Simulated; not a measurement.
# F6Ti2, PBE: a self-consistent calculation at fixed positions

Program: an electronic-structure code (development build), plane waves with its own PAW datasets. The cell is disordered. It was generated, and needn't be a real material.

## Input

Lengths are in Å, energies in eV and positions fractional. Keys for the starting density, mixing and convergence are left out.

```yaml
crystal:
  lattice:
    - [5.423449, 1.619288, -0.216468]
    - [-0.629345, 4.446674, -0.432555]
    - [-0.050415, 1.289885, 5.192174]
  atoms:
    - { symbol: F, position: [0.099556, 0.367324, 0.388801] }
    - { symbol: F, position: [0.320262, 0.152928, 0.155687] }
    - { symbol: F, position: [0.504906, 0.54122, 0.629277] }
    - { symbol: F, position: [0.47524, 0.116045, 0.491242] }
    - { symbol: F, position: [0.197128, 0.778808, 0.314576] }
    - { symbol: F, position: [0.80812, 0.984713, 0.374997] }
    - { symbol: Ti, position: [0.639595, 0.560657, 0.123875] }
    - { symbol: Ti, position: [0.099348, 0.909975, 0.798332] }
kpoints:
  mp_grid: { grid: [3, 4, 4], shift: [0.5, 0.0, 0.0] }
magnetization:
  spin_polarized: false
scf:
  occupations: { method: fermi_dirac }
  lower_state_search: "off"
hamiltonian:
  pseudopotentials: { kind: paw }
  xc: pbe
basis:
  ecutwfc: 420
```

## Result

- Free energy: -9836.0602 eV per cell, -1229.5075 eV per atom (its zero depends on the PAW datasets)
- Energy extrapolated to zero smearing: -9835.8107 eV per cell
- Valence electrons: 66
- k-points at the start of the run: 26
- Spin: not polarised

Electrons near each atom are the smooth valence density's integral over a sphere (radii in Å: F 0.96, Ti 1.40). The spheres may overlap, only waves up to 11 Å⁻¹ are summed, and the values aren't ionic charges.

| Atom | Electrons |
|---|---|
| F 1 | 6.50 |
| F 2 | 6.52 |
| F 3 | 6.53 |
| F 4 | 6.49 |
| F 5 | 6.51 |
| F 6 | 6.53 |
| Ti 7 | 9.99 |
| Ti 8 | 10.02 |

Long-wave Fourier components of the smooth valence density, as the integral over the cell of the density times exp(-iG·r), in electrons:

| h k l | d, Å | Re | Im |
|---|---|---|---|
| 1 0 0 | 5.598 | -4.44 | -8.88 |
| 0 0 1 | 5.293 | -10.0 | -13.4 |
| 0 1 0 | 4.413 | 4.57 | 2.52 |
| 1 0 1 | 3.848 | 1.76 | 3.33 |
| 1 0 -1 | 3.845 | 0.03 | 0.20 |
| 1 1 0 | 3.750 | 7.05 | -2.27 |
| 0 1 1 | 3.659 | -7.84 | 6.24 |
| 1 1 1 | 3.255 | 2.55 | 0.75 |
| 1 -1 0 | 3.237 | 11.2 | -10.7 |
| 0 1 -1 | 3.172 | 1.02 | 2.48 |
| 1 -1 -1 | 2.901 | 3.71 | -13.2 |
| 1 1 -1 | 2.897 | 2.45 | -21.0 |
| 2 0 0 | 2.799 | 1.52 | -12.3 |
| 0 0 2 | 2.647 | -4.96 | 1.59 |

This state isn't known to be the ground state.
